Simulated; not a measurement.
# PtMn6N2Pd, a composed functional: a self-consistent calculation at fixed positions

Program: an electronic-structure code (development build), plane waves with its own PAW datasets. The cell is a stack of two films. It was generated, and needn't be a real material.

## Input

Lengths are in Å, energies in eV and positions fractional. Keys for the starting density, mixing and convergence are left out.

```yaml
crystal:
  lattice:
    - [3.929286, 0.028728, -0.018883]
    - [0.028728, 3.993304, -0.053445]
    - [-0.042723, -0.120917, 8.943071]
  atoms:
    - { symbol: Pt, position: [0.919575, 0.415048, 0.109954] }
    - { symbol: Mn, position: [0.384721, 0.926782, 0.109779] }
    - { symbol: Mn, position: [0.914659, 0.917028, 0.333851] }
    - { symbol: Mn, position: [0.415721, 0.43357, 0.336665] }
    - { symbol: "N", position: [0.433406, 0.924747, 0.326737] }
    - { symbol: Pd, position: [0.314665, 0.82106, 0.834936] }
    - { symbol: Mn, position: [0.787947, 0.320645, 0.826769] }
    - { symbol: Mn, position: [0.294318, 0.3318, 0.604778] }
    - { symbol: Mn, position: [0.797463, 0.806682, 0.619131] }
    - { symbol: "N", position: [0.794302, 0.319389, 0.613097] }
kpoints:
  mp_grid: { grid: [5, 5, 2], shift: [0.5, 0.5, 0.5] }
magnetization:
  spin_polarized: false
scf:
  occupations: { method: fermi_dirac, width: 0.1235 }
  lower_state_search: "off"
hamiltonian:
  pseudopotentials: { kind: paw }
  xc: { exchange: r2scan, correlation: pbesol }
basis:
  ecutwfc: 500
```

## Result

- Free energy: -43755.2903 eV per cell, -4375.5290 eV per atom (its zero depends on the PAW datasets)
- Energy extrapolated to zero smearing: -43754.8537 eV per cell
- Valence electrons: 136
- k-points at the start of the run: 25
- Spin: not polarised

Electrons near each atom are the smooth valence density's integral over a sphere (radii in Å: Pt 1.40, Mn 1.40, N 1.02, Pd 1.40). The spheres may overlap, only waves up to 11 Å⁻¹ are summed, and the values aren't ionic charges.

| Atom | Electrons |
|---|---|
| Pt 1 | 16.90 |
| Mn 2 | 14.50 |
| Mn 3 | 14.76 |
| Mn 4 | 14.69 |
| N 5 | 5.03 |
| Pd 6 | 17.27 |
| Mn 7 | 14.54 |
| Mn 8 | 14.76 |
| Mn 9 | 14.70 |
| N 10 | 5.04 |

Long-wave Fourier components of the smooth valence density, as its integral over the cell times exp(-iG·r), in electrons:

| h k l | d, Å | Re | Im |
|---|---|---|---|
| 0 0 1 | 8.940 | -2.78 | 0.25 |
| 0 0 2 | 4.470 | -18.8 | -6.42 |
| 0 1 0 | 3.992 | -0.41 | 0.42 |
| 1 0 0 | 3.929 | -2.24 | -0.44 |
| 0 1 -1 | 3.682 | 0.29 | 5.00 |
| 1 0 -1 | 3.609 | 6.15 | -3.78 |
| 0 1 1 | 3.609 | 3.38 | -1.87 |
| 1 0 1 | 3.585 | -3.21 | -3.07 |
| 0 1 -2 | 3.018 | 3.63 | -8.86 |
| 0 0 3 | 2.980 | 4.24 | 0.53 |
| 1 0 -2 | 2.965 | -1.75 | 5.89 |
| 0 1 2 | 2.939 | -9.21 | 1.95 |
| 1 0 2 | 2.938 | 6.19 | -9.12 |
| 1 1 0 | 2.820 | 2.25 | -7.15 |

This state isn't known to be the ground state.
